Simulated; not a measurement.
# S6Ag2Tl2, r2SCAN: a self-consistent calculation at fixed positions

Program: an electronic-structure code (development build), plane waves with its own PAW datasets. The cell is a known structure type with other elements put in, at an estimated volume. It was generated, and needn't be a real material.

## Input

Lengths are in Å, energies in eV and positions fractional. Keys for the starting density, mixing and convergence are left out.

```yaml
crystal:
  lattice:
    - [0.0, 6.959431, 0.0]
    - [4.004803, -3.479715, 4.553621]
    - [4.004803, 3.479715, -4.553621]
  atoms:
    - { symbol: S, position: [0.5, 0.3051, 0.3051] }
    - { symbol: S, position: [0.5, 0.6949, 0.6949] }
    - { symbol: Ag, position: [0.3372, 0.3372, 0.6628] }
    - { symbol: Ag, position: [0.6628, 0.6628, 0.3372] }
    - { symbol: Tl, position: [0.0, 0.7351, 0.7351] }
    - { symbol: Tl, position: [0.0, 0.2649, 0.2649] }
    - { symbol: S, position: [0.4647, 0.222, 0.778] }
    - { symbol: S, position: [0.9793, 0.222, 0.778] }
    - { symbol: S, position: [0.5353, 0.778, 0.222] }
    - { symbol: S, position: [0.0207, 0.778, 0.222] }
kpoints:
  mp_grid: { grid: [3, 3, 3], shift: [0.0, 0.5, 0.5] }
magnetization:
  spin_polarized: false
scf:
  occupations: { method: fermi_dirac }
  lower_state_search: "off"
hamiltonian:
  pseudopotentials: { kind: paw }
  xc: r2scan
basis:
  ecutwfc: 500
```

## Result

- Free energy: -43549.2296 eV per cell, -4354.9230 eV per atom (its zero depends on the PAW datasets)
- Energy extrapolated to zero smearing: -43549.0742 eV per cell
- Valence electrons: 100
- k-points at the start of the run: 8
- Spin: not polarised

Electrons near each atom are the smooth valence density's integral over a sphere (radii in Å: S 1.32, Ag 1.40, Tl 1.40). The spheres may overlap, only waves up to 11 Å⁻¹ are summed, and the values aren't ionic charges.

| Atom | Electrons |
|---|---|
| S 1 | 5.52 |
| S 2 | 5.52 |
| Ag 3 | 19.38 |
| Ag 4 | 19.38 |
| Tl 5 | 11.10 |
| Tl 6 | 11.10 |
| S 7 | 5.54 |
| S 8 | 5.54 |
| S 9 | 5.54 |
| S 10 | 5.54 |

Long-wave Fourier components of the smooth valence density, as its integral over the cell times exp(-iG·r), in electrons:

| h k l | d, Å | Re | Im |
|---|---|---|---|
| 0 0 1 | 6.014 | -19.4 | 0.00 |
| 0 1 0 | 6.014 | -19.4 | 0.00 |
| 1 0 0 | 5.530 | -5.54 | 0.00 |
| 1 -1 1 | 5.530 | -5.54 | 0.00 |
| 1 0 1 | 5.253 | 34.5 | 0.00 |
| 1 -1 0 | 5.253 | 34.5 | 0.00 |
| 0 1 -1 | 4.554 | -2.72 | 0.00 |
| 0 1 1 | 4.005 | 21.3 | 0.00 |
| 2 -1 1 | 3.480 | 36.4 | 0.00 |
| 1 -2 1 | 3.441 | -12.3 | 0.00 |
| 1 1 0 | 3.441 | -12.3 | 0.00 |
| 1 -1 2 | 3.441 | -12.3 | 0.00 |
| 1 0 -1 | 3.441 | -12.3 | 0.00 |
| 1 -2 0 | 3.244 | -23.7 | 0.00 |

This state isn't known to be the ground state.
